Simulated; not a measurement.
# PtCdC6N6, PBE: a self-consistent calculation at fixed positions

Program: an electronic-structure code (development build), plane waves with its own PAW datasets. The cell is strained, with displaced atoms. It was generated, and needn't be a real material.

## Input

Lengths are in Å, energies in eV and positions fractional. Keys for the starting density, mixing and convergence are left out.

```yaml
crystal:
  lattice:
    - [-0.02332015, 5.28326575, 5.2861775]
    - [5.51095219, 0.01625756, 5.24659979]
    - [5.68242505, 5.4151609, -0.15521529]
  atoms:
    - { symbol: Pt, position: [0.00024301, 0.99978407, 0.0017334] }
    - { symbol: Cd, position: [0.50031832, 0.50003234, 0.49978317] }
    - { symbol: C, position: [0.81278095, 0.18765575, 0.8115719] }
    - { symbol: C, position: [0.81438289, 0.18889576, 0.18386216] }
    - { symbol: C, position: [0.18588607, 0.81657038, 0.18581212] }
    - { symbol: C, position: [0.18716019, 0.81239746, 0.81277555] }
    - { symbol: C, position: [0.81257646, 0.81422238, 0.1888086] }
    - { symbol: C, position: [0.18600466, 0.18491173, 0.81359531] }
    - { symbol: "N", position: [0.71702148, 0.28495637, 0.71283879] }
    - { symbol: "N", position: [0.71254049, 0.2860969, 0.28457232] }
    - { symbol: "N", position: [0.28325942, 0.71629398, 0.28626001] }
    - { symbol: "N", position: [0.28654685, 0.71600307, 0.71206534] }
    - { symbol: "N", position: [0.71560036, 0.71544265, 0.28597043] }
    - { symbol: "N", position: [0.28442265, 0.28448869, 0.71511262] }
kpoints:
  mp_grid: { grid: [3, 3, 3], shift: [0.0, 0.0, 0.0] }
magnetization:
  spin_polarized: false
scf:
  occupations: { method: fermi_dirac, width: 0.1012 }
  lower_state_search: "off"
hamiltonian:
  pseudopotentials: { kind: paw }
  xc: pbe
basis:
  ecutwfc: 420
```

## Result

- Free energy: -24578.4172 eV per cell, -1755.6012 eV per atom (its zero depends on the PAW datasets)
- Energy extrapolated to zero smearing: -24578.4172 eV per cell
- Valence electrons: 92
- k-points at the start of the run: 14
- Spin: not polarised

Electrons near each atom are the smooth valence density's integral over a sphere (radii in Å: Pt 1.40, Cd 1.40, C 1.06, N 1.02). The spheres may overlap, only waves up to 11 Å⁻¹ are summed, and the values aren't ionic charges.

| Atom | Electrons |
|---|---|
| Pt 1 | 17.75 |
| Cd 2 | 18.64 |
| C 3 | 5.20 |
| C 4 | 4.82 |
| C 5 | 5.15 |
| C 6 | 4.82 |
| C 7 | 5.19 |
| C 8 | 5.14 |
| N 9 | 5.65 |
| N 10 | 5.42 |
| N 11 | 5.60 |
| N 12 | 5.43 |
| N 13 | 5.63 |
| N 14 | 5.59 |

Long-wave Fourier components of the smooth valence density, as its integral over the cell times exp(-iG·r), in electrons:

| h k l | d, Å | Re | Im |
|---|---|---|---|
| 0 0 1 | 6.442 | -0.37 | -0.19 |
| 1 0 0 | 6.236 | -0.17 | 0.02 |
| 1 1 1 | 6.201 | -0.12 | -0.16 |
| 0 1 0 | 6.183 | -0.13 | 0.01 |
| 0 1 1 | 5.604 | 51.2 | -0.29 |
| 1 1 0 | 5.341 | 50.5 | -0.27 |
| 1 0 1 | 5.339 | 50.4 | -0.16 |
| 1 0 -1 | 3.936 | 20.0 | 0.06 |
| 1 1 2 | 3.918 | 19.9 | -0.58 |
| 0 1 -1 | 3.816 | 19.5 | -0.02 |
| 1 -1 0 | 3.815 | 19.6 | -0.21 |
| 1 2 1 | 3.800 | 19.5 | -0.24 |
| 2 1 1 | 3.737 | 19.2 | -0.13 |
| 0 1 2 | 3.416 | -2.32 | -0.30 |

This state isn't known to be the ground state.
